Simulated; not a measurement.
# IrZr, a composed functional: a self-consistent calculation at fixed positions

Program: an electronic-structure code (development build), plane waves with its own PAW datasets. The cell is a known structure type with other elements put in, then strained and with its atoms displaced. It was generated, and needn't be a real material.

## Input

Lengths are in Å, energies in eV and positions fractional. Keys for the starting density, mixing and convergence are left out.

```yaml
crystal:
  lattice:
    - [3.283367, -0.057864, 0.095531]
    - [-0.057864, 3.27224, 0.002233]
    - [0.095531, 0.002233, 3.341009]
  atoms:
    - { symbol: Ir, position: [0.064262, 0.016995, 0.990573] }
    - { symbol: Zr, position: [0.49544, 0.648088, 0.438868] }
kpoints:
  mp_grid: { grid: [4, 4, 4], shift: [0, 0, 0] }
magnetization:
  spin_polarized: false
scf:
  occupations: { method: cold, width: 0.0164 }
hamiltonian:
  pseudopotentials: { kind: paw }
  xc:
    exchange: pbe
    correlation: pbe
    exx: { coeff: 0.46, omega: 0.138 }
basis:
  ecutwfc: 420
```

## Result

The hybrid ran on the mesh above. Its free energy and density were then corrected to a 6×6×5 mesh, by adding the change that a PBE run showed between the two meshes.

- Free energy: -16127.7726 eV per cell, -8063.8863 eV per atom (its zero depends on the PAW datasets)
- Valence electrons: 29
- k-points at the start of the run: 36
- Spin: not polarised

Electrons near each atom are the smooth valence density's integral over a sphere (radii in Å: Ir 1.40, Zr 1.40). The spheres may overlap, only waves up to 11 Å⁻¹ are summed, and the values aren't ionic charges.

| Atom | Electrons |
|---|---|
| Ir 1 | 16.30 |
| Zr 2 | 10.23 |

Long-wave Fourier components of the smooth valence density, as its integral over the cell times exp(-iG·r), in electrons:

| h k l | d, Å | Re | Im |
|---|---|---|---|
| 0 0 1 | 3.337 | 4.94 | -1.86 |
| 1 0 0 | 3.278 | 3.55 | -4.52 |
| 0 1 0 | 3.271 | 7.04 | 4.13 |
| 1 0 1 | 2.409 | 11.1 | -0.85 |
| 1 -1 0 | 2.357 | 9.48 | 1.19 |
| 0 1 1 | 2.339 | 10.9 | -2.51 |
| 0 1 -1 | 2.332 | 8.25 | -5.12 |
| 1 1 0 | 2.275 | 8.63 | -6.57 |
| 1 0 -1 | 2.274 | 9.92 | -4.48 |
| 1 -1 1 | 1.962 | 4.48 | -4.25 |
| 1 1 1 | 1.918 | 2.10 | -0.78 |
| 1 -1 -1 | 1.891 | 2.29 | -3.23 |
| 1 1 -1 | 1.844 | 3.20 | -0.01 |
| 0 0 2 | 1.668 | 5.16 | 1.81 |

This state isn't known to be the ground state.
